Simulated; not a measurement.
# Au3Ga3Mg3, LDA: a self-consistent calculation at fixed positions

Program: an electronic-structure code (development build), plane waves with its own PAW datasets. The cell is strained, with displaced atoms. It was generated, and needn't be a real material.

## Input

Lengths are in Å, energies in eV and positions fractional. Keys for the starting density, mixing and convergence are left out.

```yaml
crystal:
  lattice:
    - [7.716572, 0.051221, 0.119887]
    - [-3.813927, 6.536155, -0.036594]
    - [0.054895, 0.012345, 3.451176]
  atoms:
    - { symbol: Au, position: [0.984928, 0.005653, 0.947383] }
    - { symbol: Au, position: [0.330709, 0.706016, 0.480066] }
    - { symbol: Au, position: [0.663677, 0.336107, 0.539885] }
    - { symbol: Ga, position: [0.288821, 0.007245, 0.48447] }
    - { symbol: Ga, position: [0.684082, 0.72146, 0.496878] }
    - { symbol: Ga, position: [0.015418, 0.311478, 0.512334] }
    - { symbol: Mg, position: [0.641416, 0.010011, 0.927623] }
    - { symbol: Mg, position: [0.415945, 0.390246, 0.977331] }
    - { symbol: Mg, position: [0.007483, 0.605917, 0.025619] }
kpoints:
  mp_grid: { grid: [3, 3, 5], shift: [0.5, 0.0, 0.0] }
magnetization:
  spin_polarized: false
scf:
  occupations: { method: cold, width: 0.0162 }
  lower_state_search: "off"
hamiltonian:
  pseudopotentials: { kind: paw }
  xc: lda
basis:
  ecutwfc: 420
```

## Result

- Free energy: -55423.4458 eV per cell, -6158.1606 eV per atom (its zero depends on the PAW datasets)
- Energy extrapolated to zero smearing: -55423.4457 eV per cell
- Valence electrons: 126
- k-points at the start of the run: 23
- Spin: not polarised

Electrons near each atom are the smooth valence density's integral over a sphere (radii in Å: Au 1.40, Ga 1.40, Mg 1.40). The spheres may overlap, only waves up to 11 Å⁻¹ are summed, and the values aren't ionic charges.

| Atom | Electrons |
|---|---|
| Au 1 | 17.84 |
| Au 2 | 17.95 |
| Au 3 | 17.90 |
| Ga 4 | 12.00 |
| Ga 5 | 11.95 |
| Ga 6 | 11.94 |
| Mg 7 | 9.00 |
| Mg 8 | 8.92 |
| Mg 9 | 8.90 |

Long-wave Fourier components of the smooth valence density, as its integral over the cell times exp(-iG·r), in electrons:

| h k l | d, Å | Re | Im |
|---|---|---|---|
| 1 0 0 | 6.688 | -0.42 | 1.58 |
| 1 -1 0 | 6.612 | -1.94 | 1.62 |
| 0 1 0 | 6.561 | 3.82 | 0.59 |
| 2 -1 0 | 3.857 | 8.81 | 15.6 |
| 1 1 0 | 3.827 | 17.8 | -8.07 |
| 1 -2 0 | 3.784 | 22.3 | 2.04 |
| 0 0 1 | 3.450 | -21.0 | 8.71 |
| 2 0 0 | 3.344 | 3.78 | -4.00 |
| 2 -2 0 | 3.306 | 5.71 | 1.10 |
| 0 2 0 | 3.281 | 0.10 | 5.21 |
| 1 0 1 | 3.105 | 9.92 | 4.05 |
| 1 -1 1 | 3.088 | 16.3 | 4.05 |
| 0 1 1 | 3.062 | 18.3 | 2.31 |
| 0 1 -1 | 3.045 | 5.27 | -7.42 |

This state isn't known to be the ground state.
